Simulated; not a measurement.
# Lu4Mg2S8, RPBE: a self-consistent calculation at fixed positions

Program: an electronic-structure code (development build), plane waves with its own PAW datasets. The cell is a crystal's, with a point defect. It was generated, and needn't be a real material.

## Input

Lengths are in Å, energies in eV and positions fractional. Keys for the starting density, mixing and convergence are left out.

```yaml
crystal:
  lattice:
    - [-0.015134, 5.491973, 5.477722]
    - [5.492849, -0.009009, 5.471597]
    - [5.470994, 5.463992, 0.012846]
  atoms:
    - { symbol: Lu, position: [0.644014, 0.606424, 0.635572] }
    - { symbol: Lu, position: [0.115932, 0.613791, 0.643597] }
    - { symbol: Mg, position: [0.633666, 0.634421, 0.115328] }
    - { symbol: Lu, position: [0.633632, 0.137262, 0.617374] }
    - { symbol: S, position: [0.375712, 0.391405, 0.340611] }
    - { symbol: S, position: [0.369172, 0.904682, 0.858646] }
    - { symbol: S, position: [0.378184, 0.366341, 0.869595] }
    - { symbol: S, position: [0.88482, 0.371045, 0.862316] }
    - { symbol: S, position: [0.862032, 0.3973, 0.379168] }
    - { symbol: S, position: [0.876882, 0.865672, 0.89799] }
    - { symbol: S, position: [0.372668, 0.88009, 0.379465] }
    - { symbol: S, position: [0.883287, 0.871941, 0.378571] }
    - { symbol: Mg, position: [0.99646, 0.97974, 0.014245] }
    - { symbol: Lu, position: [0.241883, 0.251966, 0.250984] }
kpoints:
  mp_grid: { grid: [3, 3, 3], shift: [0.0, 0.5, 0.5] }
magnetization:
  spin_polarized: false
scf:
  occupations: { method: fermi_dirac, width: 0.0263 }
  lower_state_search: "off"
hamiltonian:
  pseudopotentials: { kind: paw }
  xc: rpbe
total_charge: 1
basis:
  ecutwfc: 420
```

## Result

- Free energy: -70106.4311 eV per cell, -5007.6022 eV per atom (its zero depends on the PAW datasets)
- Energy extrapolated to zero smearing: -70106.4164 eV per cell
- Valence electrons: 167
- k-points at the start of the run: 14
- Spin: not polarised

Electrons near each atom are the smooth valence density's integral over a sphere (radii in Å: Lu 1.40, Mg 1.40, S 1.32). The spheres may overlap, only waves up to 11 Å⁻¹ are summed, and the values aren't ionic charges.

| Atom | Electrons |
|---|---|
| Lu 1 | 22.80 |
| Lu 2 | 22.75 |
| Mg 3 | 8.72 |
| Lu 4 | 22.73 |
| S 5 | 5.44 |
| S 6 | 5.29 |
| S 7 | 5.53 |
| S 8 | 5.43 |
| S 9 | 5.53 |
| S 10 | 5.40 |
| S 11 | 5.40 |
| S 12 | 5.42 |
| Mg 13 | 9.31 |
| Lu 14 | 23.30 |

Long-wave Fourier components of the smooth valence density, as its integral over the cell times exp(-iG·r), in electrons:

| h k l | d, Å | Re | Im |
|---|---|---|---|
| 1 0 0 | 6.347 | -7.68 | 3.53 |
| 0 1 0 | 6.337 | -17.3 | -2.99 |
| 1 1 1 | 6.324 | -13.5 | 2.01 |
| 0 0 1 | 6.304 | -29.5 | 20.1 |
| 0 1 1 | 5.489 | -10.7 | -12.4 |
| 1 0 1 | 5.482 | -15.7 | -14.3 |
| 1 1 0 | 5.468 | -15.1 | 13.2 |
| 1 -1 0 | 3.892 | 15.1 | -6.34 |
| 2 1 1 | 3.878 | 15.6 | 0.73 |
| 1 2 1 | 3.877 | 15.3 | 3.50 |
| 1 0 -1 | 3.872 | 38.8 | -4.07 |
| 1 1 2 | 3.866 | 39.0 | -0.34 |
| 0 1 -1 | 3.865 | 37.7 | 10.2 |
| 0 2 1 | 3.315 | 38.6 | 52.9 |

This state isn't known to be the ground state.
